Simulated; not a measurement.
# Nb2P2, PBE0: a self-consistent calculation at fixed positions

Program: an electronic-structure code (development build), plane waves with its own PAW datasets. The cell is strained, with displaced atoms. It was generated, and needn't be a real material.

## Input

Lengths are in Å, energies in eV and positions fractional. Keys for the starting density, mixing and convergence are left out.

```yaml
crystal:
  lattice:
    - [-0.021887, 3.341988, -0.005239]
    - [3.401381, -0.021887, -0.017747]
    - [1.720118, 1.669016, -5.887053]
  atoms:
    - { symbol: Nb, position: [0.973803, 0.982142, 0.002168] }
    - { symbol: Nb, position: [0.755716, 0.229482, 0.520207] }
    - { symbol: P, position: [0.494304, 0.520686, 0.998813] }
    - { symbol: P, position: [0.23073, 0.69107, 0.51133] }
kpoints:
  mp_grid: { grid: [4, 4, 2], shift: [0, 0, 0] }
magnetization:
  spin_polarized: false
scf:
  occupations: { method: fermi_dirac }
hamiltonian:
  pseudopotentials: { kind: paw }
  xc: pbe0
basis:
  ecutwfc: 420
```

## Result

The hybrid ran on the mesh above. Its free energy and density were then corrected to a 6×6×3 mesh, by adding the change that a PBE run showed between the two meshes.

- Free energy: -10621.1683 eV per cell, -2655.2921 eV per atom (its zero depends on the PAW datasets)
- Valence electrons: 36
- k-points at the start of the run: 20
- Spin: not polarised

Electrons near each atom are the smooth valence density's integral over a sphere (radii in Å: Nb 1.40, P 1.39). The spheres may overlap, only waves up to 11 Å⁻¹ are summed, and the values aren't ionic charges.

| Atom | Electrons |
|---|---|
| Nb 1 | 11.61 |
| Nb 2 | 11.63 |
| P 3 | 5.11 |
| P 4 | 5.13 |

Long-wave Fourier components of the smooth valence density, as its integral over the cell times exp(-iG·r), in electrons:

| h k l | d, Å | Re | Im |
|---|---|---|---|
| 0 0 1 | 5.875 | 0.10 | 1.52 |
| 0 1 1 | 3.276 | 5.96 | 6.48 |
| 0 1 0 | 3.258 | 5.38 | -4.23 |
| 1 0 1 | 3.217 | 3.82 | -4.09 |
| 1 0 0 | 3.212 | 5.69 | 6.39 |
| 0 0 2 | 2.938 | 16.4 | -2.05 |
| 0 1 2 | 2.581 | 3.33 | -3.70 |
| 0 1 -1 | 2.555 | 3.45 | 5.16 |
| 1 0 2 | 2.546 | 5.83 | 4.80 |
| 1 0 -1 | 2.538 | 4.49 | -3.38 |
| 1 -1 0 | 2.399 | 0.07 | 1.45 |
| 1 1 1 | 2.368 | -0.09 | 0.99 |
| 1 -1 -1 | 2.225 | 10.1 | 0.12 |
| 1 -1 1 | 2.217 | 9.77 | -1.18 |

This state isn't known to be the ground state.
